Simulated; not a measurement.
# VCa3O, a composed functional: a self-consistent calculation at fixed positions

Program: an electronic-structure code (development build), plane waves with its own PAW datasets. The cell is a known structure type with other elements put in, at an estimated volume. It was generated, and needn't be a real material.

## Input

Lengths are in Å, energies in eV and positions fractional. Keys for the starting density, mixing and convergence are left out.

```yaml
crystal:
  lattice:
    - [4.667162, 0.0, 0.0]
    - [0.0, 4.667162, 0.0]
    - [0.0, 0.0, 4.667162]
  atoms:
    - { symbol: V, position: [0.5, 0.5, 0.5], spin: 2.0 }
    - { symbol: Ca, position: [0.5, 0.0, 0.0], spin: 0.0 }
    - { symbol: Ca, position: [0.0, 0.5, 0.0], spin: 0.0 }
    - { symbol: Ca, position: [0.0, 0.0, 0.5], spin: 0.0 }
    - { symbol: O, position: [0.0, 0.0, 0.0], spin: 0.0 }
kpoints:
  mp_grid: { grid: [2, 2, 2], shift: [0, 0, 0] }
magnetization:
  spin_polarized: true
scf:
  occupations: { method: fermi_dirac }
hamiltonian:
  pseudopotentials: { kind: paw }
  xc: { exchange: pbe, correlation: pbe, exx: { coeff: 0.169 } }
basis:
  ecutwfc: 420
```

## Result

The hybrid ran on the mesh above. Its free energy and density were then corrected to a 4×4×4 mesh, by adding the change that a PBE run showed between the two meshes.

- Free energy: -8933.0103 eV per cell, -1786.6021 eV per atom (its zero depends on the PAW datasets)
- Valence electrons: 49
- Spin: collinear
- Total spin moment of the cell: about 4.5 μB

Electrons near each atom are the smooth valence density's integral over a sphere (radii in Å: V 1.40, Ca 1.40, O 0.95). The spheres may overlap, only waves up to 11 Å⁻¹ are summed, and the values aren't ionic charges. The spin moments are the program's own, from other spheres that don't overlap.

| Atom | Electrons | Spin moment, μB |
|---|---|---|
| V 1 | 11.85 | 3.30 |
| Ca 2 | 8.61 | 0.03 |
| Ca 3 | 8.62 | 0.04 |
| Ca 4 | 8.61 | 0.03 |
| O 5 | 5.73 | 0.02 |

Long-wave Fourier components of the smooth valence density, as its integral over the cell times exp(-iG·r), in electrons:

| h k l | d, Å | Re | Im |
|---|---|---|---|
| 0 0 1 | 4.667 | 2.25 | 0.00 |
| 0 1 0 | 4.667 | 2.23 | 0.00 |
| 1 0 0 | 4.667 | 2.25 | 0.00 |
| 0 1 1 | 3.300 | 7.61 | 0.00 |
| 0 1 -1 | 3.300 | 7.61 | 0.00 |
| 1 0 1 | 3.300 | 7.64 | 0.00 |
| 1 0 -1 | 3.300 | 7.64 | 0.00 |
| 1 1 0 | 3.300 | 7.61 | 0.00 |
| 1 -1 0 | 3.300 | 7.61 | 0.00 |
| 1 1 1 | 2.695 | -18.6 | 0.00 |
| 1 1 -1 | 2.695 | -18.6 | 0.00 |
| 1 -1 1 | 2.695 | -18.6 | 0.00 |
| 1 -1 -1 | 2.695 | -18.6 | 0.00 |
| 0 0 2 | 2.334 | 24.0 | 0.00 |

This state isn't known to be the ground state.
